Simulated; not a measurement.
# Ho4Te4, PBE: a self-consistent calculation at fixed positions

Program: an electronic-structure code (development build), plane waves with its own PAW datasets. The cell is strained, with displaced atoms. It was generated, and needn't be a real material.

## Input

Lengths are in Å, energies in eV and positions fractional. Keys for the starting density, mixing and convergence are left out.

```yaml
crystal:
  lattice:
    - [-3.03929, 0.041, 3.194574]
    - [2.793482, -5.912624, 2.866767]
    - [2.816292, 6.017434, 3.053576]
  atoms:
    - { symbol: Ho, position: [0.994004, 0.012167, 0.00744] }
    - { symbol: Ho, position: [0.984804, 0.501753, 0.496856] }
    - { symbol: Ho, position: [0.486471, 0.985675, 0.492796] }
    - { symbol: Ho, position: [0.493689, 0.517306, 0.00607] }
    - { symbol: Te, position: [0.024737, 0.244314, 0.75536] }
    - { symbol: Te, position: [0.011236, 0.746127, 0.246311] }
    - { symbol: Te, position: [0.500031, 0.247532, 0.246601] }
    - { symbol: Te, position: [0.478071, 0.750145, 0.748992] }
kpoints:
  mp_grid: { grid: [4, 3, 3], shift: [0.5, 0.0, 0.5] }
magnetization:
  spin_polarized: false
scf:
  occupations: { method: fermi_dirac }
  lower_state_search: "off"
hamiltonian:
  pseudopotentials: { kind: paw }
  xc: pbe
basis:
  ecutwfc: 420
```

## Result

- Free energy: -73199.3423 eV per cell, -9149.9178 eV per atom (its zero depends on the PAW datasets)
- Energy extrapolated to zero smearing: -73198.0062 eV per cell
- Valence electrons: 148
- k-points at the start of the run: 18
- Spin: not polarised

Electrons near each atom are the smooth valence density's integral over a sphere (radii in Å: Ho 1.40, Te 1.40). The spheres may overlap, only waves up to 11 Å⁻¹ are summed, and the values aren't ionic charges.

| Atom | Electrons |
|---|---|
| Ho 1 | 19.10 |
| Ho 2 | 19.05 |
| Ho 3 | 19.08 |
| Ho 4 | 19.09 |
| Te 5 | 14.35 |
| Te 6 | 14.41 |
| Te 7 | 14.38 |
| Te 8 | 14.37 |

Long-wave Fourier components of the smooth valence density, as its integral over the cell times exp(-iG·r), in electrons:

| h k l | d, Å | Re | Im |
|---|---|---|---|
| 0 0 1 | 6.803 | 1.02 | -2.83 |
| 0 1 0 | 6.649 | 0.38 | 2.51 |
| 0 1 -1 | 5.963 | 0.08 | -1.80 |
| 1 0 0 | 4.403 | -0.08 | -4.33 |
| 0 1 1 | 4.072 | 0.20 | -1.58 |
| 1 0 1 | 3.790 | 2.95 | 0.00 |
| 1 1 0 | 3.726 | 0.80 | -5.52 |
| 1 -1 0 | 3.618 | -0.82 | 2.21 |
| 1 0 -1 | 3.610 | -1.95 | -0.51 |
| 0 1 -2 | 3.607 | -1.19 | 1.46 |
| 1 -1 1 | 3.573 | 17.3 | 6.80 |
| 0 2 -1 | 3.538 | -0.84 | -5.76 |
| 1 1 -1 | 3.512 | 17.1 | 2.92 |
| 0 0 2 | 3.402 | 16.9 | -0.95 |

This state isn't known to be the ground state.
